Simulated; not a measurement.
# Re2Ga2Sb2, PBE with spin-orbit coupling: a self-consistent calculation at fixed positions

Program: an electronic-structure code (development build), plane waves with its own PAW datasets. The cell is a known structure type with other elements put in, at an estimated volume. It was generated, and needn't be a real material.

## Input

Lengths are in Å, energies in eV and positions fractional. Keys for the starting density, mixing and convergence are left out.

```yaml
crystal:
  lattice:
    - [3.443326, 0.0, 0.0]
    - [0.0, 3.443326, 0.0]
    - [0.0, 0.0, 8.682158]
  atoms:
    - { symbol: Re, position: [0.75, 0.75, 0.73063], spin: 2, spin_axis: [0.0, 0.0, 1.0] }
    - { symbol: Re, position: [0.25, 0.25, 0.26937], spin: 2, spin_axis: [0.0, 0.0, 1.0] }
    - { symbol: Ga, position: [0.25, 0.25, 0.9146] }
    - { symbol: Ga, position: [0.75, 0.75, 0.0854] }
    - { symbol: Sb, position: [0.75, 0.75, 0.4152] }
    - { symbol: Sb, position: [0.25, 0.25, 0.5848] }
kpoints:
  mp_grid: { grid: [5, 5, 2], shift: [0.5, 0.5, 0.5] }
magnetization:
  noncollinear: true
  spin_orbit: true
scf:
  occupations: { method: fermi_dirac }
hamiltonian:
  pseudopotentials: { kind: paw_fr }
  xc: pbe
basis:
  ecutwfc: 420
```

## Result

- Free energy: -42325.9213 eV per cell, -7054.3202 eV per atom (its zero depends on the PAW datasets)
- Energy extrapolated to zero smearing: -42325.8370 eV per cell
- Valence electrons: 86
- k-points at the start of the run: 6
- Spin: spinor wavefunctions, with every site's spin moment under 0.01 μB

Electrons near each atom are the smooth valence density's integral over a sphere (radii in Å: Re 1.40, Ga 1.40, Sb 1.40). The spheres may overlap, only waves up to 11 Å⁻¹ are summed, and the values aren't ionic charges.

| Atom | Electrons |
|---|---|
| Re 1 | 13.66 |
| Re 2 | 13.66 |
| Ga 3 | 11.96 |
| Ga 4 | 11.96 |
| Sb 5 | 13.56 |
| Sb 6 | 13.56 |

Long-wave Fourier components of the smooth valence density, as its integral over the cell times exp(-iG·r), in electrons:

| h k l | d, Å | Re | Im |
|---|---|---|---|
| 0 0 1 | 8.682 | -6.07 | 0.00 |
| 0 0 2 | 4.341 | -0.40 | 0.00 |
| 0 1 1 | 3.201 | 1.56 | 0.00 |
| 0 1 -1 | 3.201 | -1.56 | 0.00 |
| 1 0 1 | 3.201 | 1.56 | 0.00 |
| 1 0 -1 | 3.201 | -1.56 | 0.00 |
| 0 0 3 | 2.894 | 5.55 | 0.00 |
| 0 1 2 | 2.698 | 4.44 | 0.00 |
| 0 1 -2 | 2.698 | -4.44 | 0.00 |
| 1 0 2 | 2.698 | 4.44 | 0.00 |
| 1 0 -2 | 2.698 | -4.44 | 0.00 |
| 1 1 0 | 2.435 | -43.2 | 0.00 |
| 1 -1 0 | 2.435 | 43.2 | 0.00 |
| 1 1 1 | 2.344 | 0.27 | 0.00 |

This state isn't known to be the ground state.
